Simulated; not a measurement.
# N, PBE: a self-consistent calculation at fixed positions

Program: an electronic-structure code (development build), plane waves with its own PAW datasets. The system is an isolated atom, molecule or cluster in a periodic box.

## Input

Lengths are in Å, energies in eV and positions fractional. Keys for the starting density, mixing and convergence are left out.

```yaml
crystal:
  lattice:
    - [11.668619, 0.0, 0.0]
    - [0.0, 11.708718, 0.0]
    - [0.0, 0.0, 11.724025]
  atoms:
    - { symbol: "N", position: [0.5, 0.5, 0.5], spin: 3.0 }
kpoints:
  mp_grid: { grid: [1, 1, 1], shift: [0.0, 0.0, 0.0] }
magnetization:
  spin_polarized: true
scf:
  occupations: { method: gaussian, width: 0.0266 }
hamiltonian:
  pseudopotentials: { kind: paw }
  xc: pbe
basis:
  ecutwfc: 420
```

## Result

- Free energy: -378.7301 eV per cell, -378.7301 eV per atom (its zero depends on the PAW datasets)
- Energy extrapolated to zero smearing: -378.7301 eV per cell
- Valence electrons: 5
- k-points at the start of the run: 1
- Spin: collinear
- Total spin moment of the cell: about 3.0 μB

Electrons near each atom are the smooth valence density's integral over a sphere (radii in Å: N 1.02). The spheres may overlap, only waves up to 11 Å⁻¹ are summed, and the values aren't ionic charges. The spin moments are the program's own, from other spheres that don't overlap.

| Atom | Electrons | Spin moment, μB |
|---|---|---|
| N 1 | 4.03 | 3.00 |

Long-wave Fourier components of the smooth valence density, as its integral over the cell times exp(-iG·r), in electrons:

| h k l | d, Å | Re | Im |
|---|---|---|---|
| 0 0 1 | 11.724 | -4.84 | 0.00 |
| 0 1 0 | 11.709 | -4.84 | 0.00 |
| 1 0 0 | 11.669 | -4.84 | 0.00 |
| 0 1 1 | 8.285 | 4.68 | 0.00 |
| 0 1 -1 | 8.285 | 4.68 | 0.00 |
| 1 0 1 | 8.271 | 4.68 | 0.00 |
| 1 0 -1 | 8.271 | 4.68 | 0.00 |
| 1 1 0 | 8.265 | 4.68 | 0.00 |
| 1 -1 0 | 8.265 | 4.68 | 0.00 |
| 1 1 1 | 6.755 | -4.53 | 0.00 |
| 1 1 -1 | 6.755 | -4.53 | 0.00 |
| 1 -1 1 | 6.755 | -4.53 | 0.00 |
| 1 -1 -1 | 6.755 | -4.53 | 0.00 |
| 0 0 2 | 5.862 | 4.39 | 0.00 |

This state isn't known to be the ground state.
